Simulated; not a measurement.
# Rb2P2O8, a composed functional: a self-consistent calculation at fixed positions

Program: an electronic-structure code (development build), plane waves with its own PAW datasets. The cell is disordered. It was generated, and needn't be a real material.

## Input

Lengths are in Å, energies in eV and positions fractional. Keys for the starting density, mixing and convergence are left out.

```yaml
crystal:
  lattice:
    - [6.057412, 0.875746, 0.292183]
    - [0.414769, 6.078951, 0.149709]
    - [-0.461619, -1.170965, 5.188616]
  atoms:
    - { symbol: Rb, position: [0.770452, 0.687376, 0.15394] }
    - { symbol: Rb, position: [0.315816, 0.603597, 0.615141] }
    - { symbol: P, position: [0.37935, 0.315989, 0.055231] }
    - { symbol: P, position: [0.223046, 0.889253, 0.173917] }
    - { symbol: O, position: [0.080292, 0.241285, 0.168633] }
    - { symbol: O, position: [0.482411, 0.135404, 0.682886] }
    - { symbol: O, position: [0.871319, 0.485082, 0.614733] }
    - { symbol: O, position: [0.134728, 0.192812, 0.503083] }
    - { symbol: O, position: [0.704911, 0.241067, 0.901827] }
    - { symbol: O, position: [0.851208, 0.814704, 0.688204] }
    - { symbol: O, position: [0.896344, 0.070194, 0.572453] }
    - { symbol: O, position: [0.969282, 0.028373, 0.922246] }
kpoints:
  mp_grid: { grid: [3, 3, 4], shift: [0.0, 0.0, 0.5] }
magnetization:
  spin_polarized: false
scf:
  occupations: { method: fermi_dirac, width: 0.1332 }
  lower_state_search: "off"
hamiltonian:
  pseudopotentials: { kind: paw }
  xc:
    exchange: { pbe: { weight: 1.0, kappa: 1.016, mu: 0.1603 } }
    correlation: lyp
basis:
  ecutwfc: 420
```

## Result

- Free energy: -12443.4020 eV per cell, -1036.9502 eV per atom (its zero depends on the PAW datasets)
- Energy extrapolated to zero smearing: -12443.1492 eV per cell
- Valence electrons: 76
- k-points at the start of the run: 18
- Spin: not polarised

Electrons near each atom are the smooth valence density's integral over a sphere (radii in Å: Rb 1.40, P 1.39, O 0.95). The spheres may overlap, only waves up to 11 Å⁻¹ are summed, and the values aren't ionic charges.

| Atom | Electrons |
|---|---|
| Rb 1 | 7.49 |
| Rb 2 | 7.50 |
| P 3 | 4.05 |
| P 4 | 4.08 |
| O 5 | 5.40 |
| O 6 | 5.28 |
| O 7 | 5.25 |
| O 8 | 5.25 |
| O 9 | 5.31 |
| O 10 | 5.30 |
| O 11 | 5.22 |
| O 12 | 5.31 |

Long-wave Fourier components of the smooth valence density, as its integral over the cell times exp(-iG·r), in electrons:

| h k l | d, Å | Re | Im |
|---|---|---|---|
| 1 0 0 | 5.987 | 14.4 | 5.26 |
| 0 1 0 | 5.848 | 6.22 | -9.32 |
| 0 0 1 | 5.228 | -3.28 | 11.7 |
| 1 1 0 | 4.681 | 1.38 | -0.22 |
| 0 1 -1 | 4.329 | 0.42 | -4.70 |
| 1 0 -1 | 3.997 | 4.32 | 6.46 |
| 1 0 1 | 3.882 | -9.73 | 2.70 |
| 1 1 -1 | 3.838 | 16.3 | -5.91 |
| 1 -1 0 | 3.817 | 11.5 | 1.74 |
| 0 1 1 | 3.574 | 4.27 | 1.71 |
| 1 -1 1 | 3.251 | 2.67 | -10.5 |
| 1 1 1 | 3.218 | -7.96 | 7.24 |
| 2 0 0 | 2.993 | -2.40 | 10.1 |
| 1 -1 -1 | 2.938 | -0.61 | 1.57 |

This state isn't known to be the ground state.
